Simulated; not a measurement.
# PSe, a composed functional: a self-consistent calculation at fixed positions

Program: an electronic-structure code (development build), plane waves with its own PAW datasets. The cell is a known structure type with other elements put in, then strained and with its atoms displaced. It was generated, and needn't be a real material.

## Input

Lengths are in Å, energies in eV and positions fractional. Keys for the starting density, mixing and convergence are left out.

```yaml
crystal:
  lattice:
    - [0.008671, 2.794728, 2.845446]
    - [2.840161, 0.028757, 2.82536]
    - [2.838961, 2.773442, 0.029957]
  atoms:
    - { symbol: P, position: [0.007642, 0.987319, 0.004272] }
    - { symbol: Se, position: [0.486593, 0.500308, 0.512911] }
kpoints:
  mp_grid: { grid: [6, 6, 6], shift: [0.0, 0.0, 0.5] }
magnetization:
  spin_polarized: false
scf:
  occupations: { method: fermi_dirac }
  lower_state_search: "off"
hamiltonian:
  pseudopotentials: { kind: paw }
  xc:
    exchange: { pbe: { weight: 1.0, kappa: 0.857, mu: 0.1392 } }
    correlation: { pbe: { weight: 1.0, beta: 0.0872 } }
basis:
  ecutwfc: 420
```

## Result

- Free energy: -6160.2776 eV per cell, -3080.1388 eV per atom (its zero depends on the PAW datasets)
- Energy extrapolated to zero smearing: -6160.2584 eV per cell
- Valence electrons: 21
- k-points at the start of the run: 108
- Spin: not polarised

Electrons near each atom are the smooth valence density's integral over a sphere (radii in Å: P 1.39, Se 1.40). The spheres may overlap, only waves up to 11 Å⁻¹ are summed, and the values aren't ionic charges.

| Atom | Electrons |
|---|---|
| P 1 | 3.99 |
| Se 2 | 14.68 |

Long-wave Fourier components of the smooth valence density, as the integral over the cell of the density times exp(-iG·r), in electrons:

| h k l | d, Å | Re | Im |
|---|---|---|---|
| 1 1 1 | 3.268 | -9.39 | 0.00 |
| 1 0 0 | 3.255 | -9.34 | -1.04 |
| 0 1 0 | 3.224 | -9.36 | 0.17 |
| 0 0 1 | 3.222 | -9.30 | 0.86 |
| 0 1 1 | 2.835 | 11.8 | -0.79 |
| 1 1 0 | 2.820 | 11.7 | 0.90 |
| 1 0 1 | 2.769 | 11.5 | -0.07 |
| 1 2 1 | 2.003 | 8.05 | 0.02 |
| 1 0 -1 | 1.996 | 7.91 | 1.27 |
| 2 1 1 | 1.994 | 7.97 | 0.65 |
| 1 1 2 | 1.984 | 7.93 | -0.62 |
| 1 -1 0 | 1.978 | 7.89 | 0.63 |
| 0 1 -1 | 1.958 | 7.79 | 0.62 |
| 1 2 2 | 1.711 | -6.59 | 0.52 |

This state isn't known to be the ground state.
